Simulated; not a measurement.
# O8Cu4Rb4, r2SCAN: a self-consistent calculation at fixed positions

Program: an electronic-structure code (development build), plane waves with its own PAW datasets. The cell is a known structure type with other elements put in, at an estimated volume. It was generated, and needn't be a real material.

## Input

Lengths are in Å, energies in eV and positions fractional. Keys for the starting density, mixing and convergence are left out.

```yaml
crystal:
  lattice:
    - [7.158442, 0.0, 0.0]
    - [0.0, 7.604803, 0.0]
    - [0.0, 0.0, 5.308254]
  atoms:
    - { symbol: O, position: [0.267, 0.0455, 0.25] }
    - { symbol: O, position: [0.733, 0.9545, 0.75] }
    - { symbol: O, position: [0.267, 0.4545, 0.75] }
    - { symbol: O, position: [0.733, 0.5455, 0.25] }
    - { symbol: Cu, position: [0.1463, 0.8635, 0.25] }
    - { symbol: Cu, position: [0.8537, 0.1365, 0.75] }
    - { symbol: Cu, position: [0.1463, 0.6365, 0.75] }
    - { symbol: Cu, position: [0.8537, 0.3635, 0.25] }
    - { symbol: Rb, position: [0.3615, 0.3967, 0.25] }
    - { symbol: Rb, position: [0.6385, 0.6033, 0.75] }
    - { symbol: Rb, position: [0.3615, 0.1033, 0.75] }
    - { symbol: Rb, position: [0.6385, 0.8967, 0.25] }
    - { symbol: O, position: [0.266, 0.75, 0.0] }
    - { symbol: O, position: [0.734, 0.25, 0.5] }
    - { symbol: O, position: [0.734, 0.25, 0.0] }
    - { symbol: O, position: [0.266, 0.75, 0.5] }
kpoints:
  mp_grid: { grid: [3, 3, 4], shift: [0.0, 0.5, 0.0] }
magnetization:
  spin_polarized: false
scf:
  occupations: { method: cold, width: 0.0949 }
  lower_state_search: "off"
hamiltonian:
  pseudopotentials: { kind: paw }
  xc: r2scan
basis:
  ecutwfc: 500
```

## Result

- Free energy: -44172.6958 eV per cell, -2760.7935 eV per atom (its zero depends on the PAW datasets)
- Energy extrapolated to zero smearing: -44172.6958 eV per cell
- Valence electrons: 160
- k-points at the start of the run: 12
- Spin: not polarised

Electrons near each atom are the smooth valence density's integral over a sphere (radii in Å: O 0.95, Cu 1.40, Rb 1.40). The spheres may overlap, only waves up to 11 Å⁻¹ are summed, and the values aren't ionic charges.

| Atom | Electrons |
|---|---|
| O 1 | 5.69 |
| O 2 | 5.69 |
| O 3 | 5.69 |
| O 4 | 5.69 |
| Cu 5 | 20.00 |
| Cu 6 | 20.00 |
| Cu 7 | 20.00 |
| Cu 8 | 20.00 |
| Rb 9 | 7.51 |
| Rb 10 | 7.51 |
| Rb 11 | 7.51 |
| Rb 12 | 7.51 |
| O 13 | 5.62 |
| O 14 | 5.62 |
| O 15 | 5.62 |
| O 16 | 5.62 |

Long-wave Fourier components of the smooth valence density, as the integral over the cell of the density times exp(-iG·r), in electrons:

| h k l | d, Å | Re | Im |
|---|---|---|---|
| 1 0 0 | 7.158 | 18.7 | 0.00 |
| 1 1 0 | 5.212 | 44.4 | 0.00 |
| 1 -1 0 | 5.212 | -44.4 | 0.00 |
| 0 2 0 | 3.802 | -6.12 | 0.00 |
| 1 1 1 | 3.719 | -38.9 | 0.00 |
| 1 1 -1 | 3.719 | 38.9 | 0.00 |
| 1 -1 1 | 3.719 | -38.9 | 0.00 |
| 1 -1 -1 | 3.719 | 38.9 | 0.00 |
| 2 0 0 | 3.579 | -58.8 | 0.00 |
| 1 2 0 | 3.358 | -8.38 | 0.00 |
| 1 -2 0 | 3.358 | -8.38 | 0.00 |
| 2 1 0 | 3.239 | 51.6 | 0.00 |
| 2 -1 0 | 3.239 | -51.6 | 0.00 |
| 0 2 1 | 3.091 | 64.0 | 0.00 |

This state isn't known to be the ground state.
